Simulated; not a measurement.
# Ce4Ge2Zr, PBE: a self-consistent calculation at fixed positions

Program: an electronic-structure code (development build), plane waves with its own PAW datasets. The cell is a known structure type with other elements put in, at an estimated volume. It was generated, and needn't be a real material.

## Input

Lengths are in Å, energies in eV and positions fractional. Keys for the starting density, mixing and convergence are left out.

```yaml
crystal:
  lattice:
    - [5.88536573, 0.0, 0.0]
    - [-2.94268236, 5.0968761, 0.0]
    - [-2.94268236, 1.69895836, 7.55522952]
  atoms:
    - { symbol: Ce, position: [0.787, 0.213, 0.361] }
    - { symbol: Ce, position: [0.213, 0.787, 0.639] }
    - { symbol: Ce, position: [0.927, 0.073, 0.781] }
    - { symbol: Ce, position: [0.073, 0.927, 0.219] }
    - { symbol: Ge, position: [0.635, 0.365, 0.905] }
    - { symbol: Ge, position: [0.365, 0.635, 0.095] }
    - { symbol: Zr, position: [0.5, 0.5, 0.5] }
kpoints:
  mp_grid: { grid: [4, 4, 3], shift: [0.5, 0.5, 0.5] }
magnetization:
  spin_polarized: true
scf:
  occupations: { method: fermi_dirac }
hamiltonian:
  pseudopotentials: { kind: paw }
  xc: pbe
basis:
  ecutwfc: 420
```

## Result

- Free energy: -39075.6136 eV per cell, -5582.2305 eV per atom (its zero depends on the PAW datasets)
- Energy extrapolated to zero smearing: -39075.1843 eV per cell
- Valence electrons: 88
- k-points at the start of the run: 16
- Spin: collinear
- Total spin moment of the cell: about 4.2 μB

Electrons near each atom are the smooth valence density's integral over a sphere (radii in Å: Ce 1.40, Ge 1.40, Zr 1.40). The spheres may overlap, only waves up to 11 Å⁻¹ are summed, and the values aren't ionic charges. The spin moments are the program's own, from other spheres that don't overlap.

| Atom | Electrons | Spin moment, μB |
|---|---|---|
| Ce 1 | 9.34 | 0.82 |
| Ce 2 | 9.34 | 0.82 |
| Ce 3 | 9.35 | 1.07 |
| Ce 4 | 9.35 | 1.07 |
| Ge 5 | 12.60 | -0.03 |
| Ge 6 | 12.60 | -0.03 |
| Zr 7 | 9.81 | -0.15 |

Long-wave Fourier components of the smooth valence density, as its integral over the cell times exp(-iG·r), in electrons:

| h k l | d, Å | Re | Im |
|---|---|---|---|
| 0 0 1 | 7.555 | 1.90 | 0.00 |
| 0 1 0 | 4.973 | -6.49 | 0.00 |
| 1 0 0 | 4.973 | -6.49 | 0.00 |
| 1 -1 -1 | 4.973 | -6.49 | 0.00 |
| 0 1 1 | 4.648 | 1.24 | 0.00 |
| 1 0 -1 | 4.648 | 1.24 | 0.00 |
| 1 -1 0 | 4.648 | 1.24 | 0.00 |
| 0 1 -1 | 3.789 | -9.62 | 0.00 |
| 1 0 1 | 3.789 | -9.62 | 0.00 |
| 1 -1 -2 | 3.789 | -9.62 | 0.00 |
| 0 0 2 | 3.778 | 1.87 | 0.00 |
| 0 1 2 | 3.387 | 5.52 | 0.00 |
| 1 0 -2 | 3.387 | 5.52 | 0.00 |
| 1 -1 1 | 3.387 | 5.52 | 0.00 |

This state isn't known to be the ground state. An open f shell has many self-consistent states, and a run often ends in a higher one.
